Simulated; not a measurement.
# BaTe2Cu2, PBE: a self-consistent calculation at fixed positions

Program: an electronic-structure code (development build), plane waves with its own PAW datasets. The cell is a known structure type with other elements put in, then strained and with its atoms displaced. It was generated, and needn't be a real material.

## Input

Lengths are in Å, energies in eV and positions fractional. Keys for the starting density, mixing and convergence are left out.

```yaml
crystal:
  lattice:
    - [-0.008435, 4.210308, 0.048565]
    - [4.040213, -0.008435, -0.047397]
    - [2.093234, 2.021685, -6.998093]
  atoms:
    - { symbol: Ba, position: [0.997649, 0.003605, 0.992941] }
    - { symbol: Te, position: [0.329095, 0.372381, 0.303785] }
    - { symbol: Te, position: [0.615001, 0.631827, 0.744716] }
    - { symbol: Cu, position: [0.769323, 0.246137, 0.507988] }
    - { symbol: Cu, position: [0.239434, 0.70975, 0.527782] }
kpoints:
  mp_grid: { grid: [5, 5, 3], shift: [0.5, 0.0, 0.5] }
magnetization:
  spin_polarized: false
scf:
  occupations: { method: fermi_dirac }
  lower_state_search: "off"
hamiltonian:
  pseudopotentials: { kind: paw }
  xc: pbe
basis:
  ecutwfc: 420
```

## Result

- Free energy: -33162.7387 eV per cell, -6632.5477 eV per atom (its zero depends on the PAW datasets)
- Energy extrapolated to zero smearing: -33162.7313 eV per cell
- Valence electrons: 80
- k-points at the start of the run: 38
- Spin: not polarised

Electrons near each atom are the smooth valence density's integral over a sphere (radii in Å: Ba 1.40, Te 1.40, Cu 1.40). The spheres may overlap, only waves up to 11 Å⁻¹ are summed, and the values aren't ionic charges.

| Atom | Electrons |
|---|---|
| Ba 1 | 7.38 |
| Te 2 | 14.36 |
| Te 3 | 14.36 |
| Cu 4 | 18.65 |
| Cu 5 | 18.67 |

Long-wave Fourier components of the smooth valence density, as the integral over the cell of the density times exp(-iG·r), in electrons:

| h k l | d, Å | Re | Im |
|---|---|---|---|
| 0 0 1 | 6.996 | -33.0 | 5.17 |
| 1 0 0 | 4.057 | -6.09 | -2.58 |
| 1 0 1 | 4.006 | -11.1 | 0.09 |
| 0 1 1 | 3.905 | -6.59 | 2.39 |
| 0 1 0 | 3.858 | -14.3 | -0.41 |
| 0 0 2 | 3.498 | 15.3 | -0.44 |
| 1 0 -1 | 3.161 | 15.5 | 5.08 |
| 1 0 2 | 3.090 | 19.2 | -1.56 |
| 0 1 2 | 3.088 | 20.4 | -5.21 |
| 0 1 -1 | 3.020 | 24.1 | 3.26 |
| 1 -1 0 | 2.920 | -7.18 | 8.37 |
| 1 1 1 | 2.909 | -6.93 | 0.34 |
| 1 -1 -1 | 2.726 | 26.3 | -3.05 |
| 1 1 2 | 2.687 | 26.3 | -2.37 |

This state isn't known to be the ground state.
